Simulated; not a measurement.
# YF6Cr, a composed functional: a self-consistent calculation at fixed positions

Program: an electronic-structure code (development build), plane waves with its own PAW datasets. The cell is a known structure type with other elements put in, at an estimated volume. It was generated, and needn't be a real material.

## Input

Lengths are in Å, energies in eV and positions fractional. Keys for the starting density, mixing and convergence are left out.

```yaml
crystal:
  lattice:
    - [3.530324, 2.038232, 2.27211]
    - [-3.530324, 2.038232, 2.27211]
    - [0.0, -4.076463, 2.27211]
  atoms:
    - { symbol: "Y", position: [0.5, 0.5, 0.5] }
    - { symbol: F, position: [0.263, 0.888, 0.263] }
    - { symbol: F, position: [0.263, 0.263, 0.888] }
    - { symbol: F, position: [0.888, 0.263, 0.263] }
    - { symbol: F, position: [0.737, 0.112, 0.737] }
    - { symbol: F, position: [0.112, 0.737, 0.737] }
    - { symbol: F, position: [0.737, 0.737, 0.112] }
    - { symbol: Cr, position: [0.0, 0.0, 0.0] }
kpoints:
  mp_grid: { grid: [4, 4, 4], shift: [0.0, 0.0, 0.0] }
magnetization:
  spin_polarized: false
scf:
  occupations: { method: fermi_dirac }
  lower_state_search: "off"
hamiltonian:
  pseudopotentials: { kind: paw }
  xc: { exchange: { b88: 0.15, pbe: 0.85 }, correlation: pbesol }
basis:
  ecutwfc: 420
```

## Result

- Free energy: -12107.0654 eV per cell, -1513.3832 eV per atom (its zero depends on the PAW datasets)
- Energy extrapolated to zero smearing: -12106.8903 eV per cell
- Valence electrons: 67
- k-points at the start of the run: 13
- Spin: not polarised

Electrons near each atom are the smooth valence density's integral over a sphere (radii in Å: Y 1.40, F 0.96, Cr 1.40). The spheres may overlap, only waves up to 11 Å⁻¹ are summed, and the values aren't ionic charges.

| Atom | Electrons |
|---|---|
| Y 1 | 8.39 |
| F 2 | 6.76 |
| F 3 | 6.76 |
| F 4 | 6.76 |
| F 5 | 6.76 |
| F 6 | 6.76 |
| F 7 | 6.76 |
| Cr 8 | 15.94 |

Long-wave Fourier components of the smooth valence density, as its integral over the cell times exp(-iG·r), in electrons:

| h k l | d, Å | Re | Im |
|---|---|---|---|
| 0 0 1 | 4.552 | 11.7 | 0.00 |
| 0 1 0 | 4.552 | 11.7 | 0.00 |
| 1 0 0 | 4.552 | 11.7 | 0.00 |
| 1 -1 0 | 3.530 | 11.1 | 0.00 |
| 0 1 -1 | 3.530 | 11.1 | 0.00 |
| 1 0 -1 | 3.530 | 11.1 | 0.00 |
| 0 1 1 | 2.977 | 16.2 | 0.00 |
| 1 0 1 | 2.977 | 16.2 | 0.00 |
| 1 1 0 | 2.977 | 16.2 | 0.00 |
| 1 -1 1 | 2.790 | 13.3 | 0.00 |
| 1 -1 -1 | 2.790 | 13.3 | 0.00 |
| 1 1 -1 | 2.790 | 13.3 | 0.00 |
| 0 0 2 | 2.276 | -5.24 | 0.00 |
| 0 2 0 | 2.276 | -5.24 | 0.00 |

This state isn't known to be the ground state.
